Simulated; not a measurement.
# Zn2Sc2, a composed functional: a self-consistent calculation at fixed positions

Program: an electronic-structure code (development build), plane waves with its own PAW datasets. The cell is strained, with displaced atoms. It was generated, and needn't be a real material.

## Input

Lengths are in Å, energies in eV and positions fractional. Keys for the starting density, mixing and convergence are left out.

```yaml
crystal:
  lattice:
    - [6.972533, 0.145043, 0.077418]
    - [0.072521, 3.242551, -0.004652]
    - [0.038709, -0.004652, 3.306451]
  atoms:
    - { symbol: Zn, position: [0.259553, 0.515142, 0.517181] }
    - { symbol: Zn, position: [0.746321, 0.434981, 0.496524] }
    - { symbol: Sc, position: [0.038824, 0.986731, 0.034888] }
    - { symbol: Sc, position: [0.48133, 0.973305, 0.977841] }
kpoints:
  mp_grid: { grid: [2, 4, 4], shift: [0, 0, 0] }
magnetization:
  spin_polarized: false
scf:
  occupations: { method: fermi_dirac }
hamiltonian:
  pseudopotentials: { kind: paw }
  xc:
    exchange: pbe
    correlation: pbe
    exx: { coeff: 0.424, omega: 0.18 }
basis:
  ecutwfc: 420
```

## Result

The hybrid ran on the mesh above. Its free energy and density were then corrected to a 3×6×5 mesh, by adding the change that a PBE run showed between the two meshes.

- Free energy: -10911.2185 eV per cell, -2727.8046 eV per atom (its zero depends on the PAW datasets)
- Valence electrons: 46
- k-points at the start of the run: 20
- Spin: not polarised

Electrons near each atom are the smooth valence density's integral over a sphere (radii in Å: Zn 1.40, Sc 1.40). The spheres may overlap, only waves up to 11 Å⁻¹ are summed, and the values aren't ionic charges.

| Atom | Electrons |
|---|---|
| Zn 1 | 11.56 |
| Zn 2 | 11.21 |
| Sc 3 | 9.43 |
| Sc 4 | 9.45 |

Long-wave Fourier components of the smooth valence density, as its integral over the cell times exp(-iG·r), in electrons:

| h k l | d, Å | Re | Im |
|---|---|---|---|
| 1 0 0 | 6.966 | -1.15 | -3.47 |
| 2 0 0 | 3.483 | -5.33 | -0.98 |
| 0 0 1 | 3.306 | -4.68 | 0.25 |
| 0 1 0 | 3.240 | -3.88 | -1.02 |
| 1 0 1 | 3.013 | 1.35 | -4.48 |
| 1 1 0 | 2.988 | 5.05 | -2.04 |
| 1 0 -1 | 2.960 | -0.41 | -0.01 |
| 1 -1 0 | 2.891 | -3.77 | -1.02 |
| 2 0 1 | 2.426 | 23.1 | -2.59 |
| 2 1 0 | 2.425 | 23.1 | 1.66 |
| 2 0 -1 | 2.371 | 24.2 | -0.74 |
| 2 -1 0 | 2.323 | 22.7 | -4.98 |
| 3 0 0 | 2.322 | 0.83 | -5.01 |
| 0 1 -1 | 2.318 | 23.3 | 4.38 |

This state isn't known to be the ground state.
